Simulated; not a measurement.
# Ni4ZrFe, PBE: a self-consistent calculation at fixed positions

Program: an electronic-structure code (development build), plane waves with its own PAW datasets. The cell is a known structure type with other elements put in, then strained and with its atoms displaced. It was generated, and needn't be a real material.

## Input

Lengths are in Å, energies in eV and positions fractional. Keys for the starting density, mixing and convergence are left out.

```yaml
crystal:
  lattice:
    - [0.027119, 3.392968, 3.424933]
    - [3.379627, 0.000887, 3.451165]
    - [3.365168, 3.404742, 0.015345]
  atoms:
    - { symbol: Ni, position: [0.646401, 0.628417, 0.609864] }
    - { symbol: Ni, position: [0.107674, 0.645671, 0.629766] }
    - { symbol: Ni, position: [0.625765, 0.607106, 0.133279] }
    - { symbol: Ni, position: [0.617387, 0.148913, 0.617586] }
    - { symbol: Zr, position: [0.003713, 0.019257, 0.993343] }
    - { symbol: Fe, position: [0.239678, 0.272029, 0.237898] }
kpoints:
  mp_grid: { grid: [5, 5, 5], shift: [0.5, 0.0, 0.0] }
magnetization:
  spin_polarized: false
scf:
  occupations: { method: cold, width: 0.021 }
  lower_state_search: "off"
hamiltonian:
  pseudopotentials: { kind: paw }
  xc: pbe
basis:
  ecutwfc: 420
```

## Result

- Free energy: -32023.6910 eV per cell, -5337.2818 eV per atom (its zero depends on the PAW datasets)
- Energy extrapolated to zero smearing: -32023.6907 eV per cell
- Valence electrons: 100
- k-points at the start of the run: 63
- Spin: not polarised

Electrons near each atom are the smooth valence density's integral over a sphere (radii in Å: Ni 1.38, Zr 1.40, Fe 1.40). The spheres may overlap, only waves up to 11 Å⁻¹ are summed, and the values aren't ionic charges.

| Atom | Electrons |
|---|---|
| Ni 1 | 17.97 |
| Ni 2 | 17.99 |
| Ni 3 | 17.99 |
| Ni 4 | 17.98 |
| Zr 5 | 10.07 |
| Fe 6 | 15.50 |

Long-wave Fourier components of the smooth valence density, as its integral over the cell times exp(-iG·r), in electrons:

| h k l | d, Å | Re | Im |
|---|---|---|---|
| 1 1 1 | 3.938 | -13.7 | -9.29 |
| 0 1 0 | 3.936 | -16.7 | 6.37 |
| 0 0 1 | 3.914 | -14.4 | 6.96 |
| 1 0 0 | 3.896 | -10.7 | 10.3 |
| 1 1 0 | 3.430 | -4.43 | 0.10 |
| 1 0 1 | 3.398 | -4.89 | -1.59 |
| 0 1 1 | 3.359 | -6.11 | 0.34 |
| 0 1 -1 | 2.418 | 14.2 | -5.04 |
| 1 2 1 | 2.415 | 13.9 | 1.00 |
| 2 1 1 | 2.410 | 14.4 | 2.27 |
| 1 1 2 | 2.393 | 14.0 | -1.02 |
| 1 0 -1 | 2.385 | 13.9 | -5.30 |
| 1 -1 0 | 2.384 | 14.2 | -5.52 |
| 1 2 0 | 2.071 | 20.2 | 21.8 |

This state isn't known to be the ground state.
